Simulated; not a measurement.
# Co2Pt4Cr2, PBEsol: a self-consistent calculation at fixed positions

Program: an electronic-structure code (development build), plane waves with its own PAW datasets. The cell is disordered. It was generated, and needn't be a real material.

## Input

Lengths are in Å, energies in eV and positions fractional. Keys for the starting density, mixing and convergence are left out.

```yaml
crystal:
  lattice:
    - [5.077985, 0.143166, -0.087985]
    - [0.285248, 4.476851, 0.268848]
    - [-0.305971, 0.406446, 4.942217]
  atoms:
    - { symbol: Co, position: [0.449606, 0.535577, 0.899069] }
    - { symbol: Co, position: [0.17377, 0.951398, 0.662811] }
    - { symbol: Pt, position: [0.348119, 0.376093, 0.35854] }
    - { symbol: Pt, position: [0.533046, 0.964442, 0.122896] }
    - { symbol: Pt, position: [0.887951, 0.247261, 0.295367] }
    - { symbol: Pt, position: [0.644035, 0.972304, 0.647676] }
    - { symbol: Cr, position: [0.895098, 0.380324, 0.794287] }
    - { symbol: Cr, position: [0.01447, 0.768101, 0.096402] }
kpoints:
  mp_grid: { grid: [4, 4, 4], shift: [0.0, 0.5, 0.5] }
magnetization:
  spin_polarized: false
scf:
  occupations: { method: fermi_dirac }
  lower_state_search: "off"
hamiltonian:
  pseudopotentials: { kind: paw }
  xc: pbesol
basis:
  ecutwfc: 420
```

## Result

- Free energy: -66415.6804 eV per cell, -8301.9600 eV per atom (its zero depends on the PAW datasets)
- Energy extrapolated to zero smearing: -66415.4622 eV per cell
- Valence electrons: 134
- k-points at the start of the run: 32
- Spin: not polarised

Electrons near each atom are the smooth valence density's integral over a sphere (radii in Å: Co 1.39, Pt 1.40, Cr 1.40). The spheres may overlap, only waves up to 11 Å⁻¹ are summed, and the values aren't ionic charges.

| Atom | Electrons |
|---|---|
| Co 1 | 17.05 |
| Co 2 | 17.06 |
| Pt 3 | 17.41 |
| Pt 4 | 17.44 |
| Pt 5 | 17.55 |
| Pt 6 | 17.54 |
| Cr 7 | 13.56 |
| Cr 8 | 13.67 |

Long-wave Fourier components of the smooth valence density, as its integral over the cell times exp(-iG·r), in electrons:

| h k l | d, Å | Re | Im |
|---|---|---|---|
| 1 0 0 | 5.039 | -7.05 | 0.31 |
| 0 0 1 | 4.901 | 5.60 | 2.37 |
| 0 1 0 | 4.428 | 10.4 | -7.16 |
| 1 0 -1 | 3.683 | -5.12 | 5.50 |
| 0 1 1 | 3.552 | -22.8 | 19.7 |
| 1 1 0 | 3.509 | 8.15 | 2.48 |
| 1 0 1 | 3.365 | -4.95 | 2.43 |
| 1 -1 0 | 3.170 | -7.73 | 10.7 |
| 0 1 -1 | 3.072 | -1.46 | 11.9 |
| 1 1 1 | 2.926 | 18.1 | 9.86 |
| 1 -1 -1 | 2.881 | -8.88 | -1.89 |
| 1 1 -1 | 2.785 | -12.2 | -6.20 |
| 2 0 0 | 2.520 | 17.2 | 8.82 |
| 1 -1 1 | 2.486 | 2.38 | -0.57 |

This state isn't known to be the ground state.
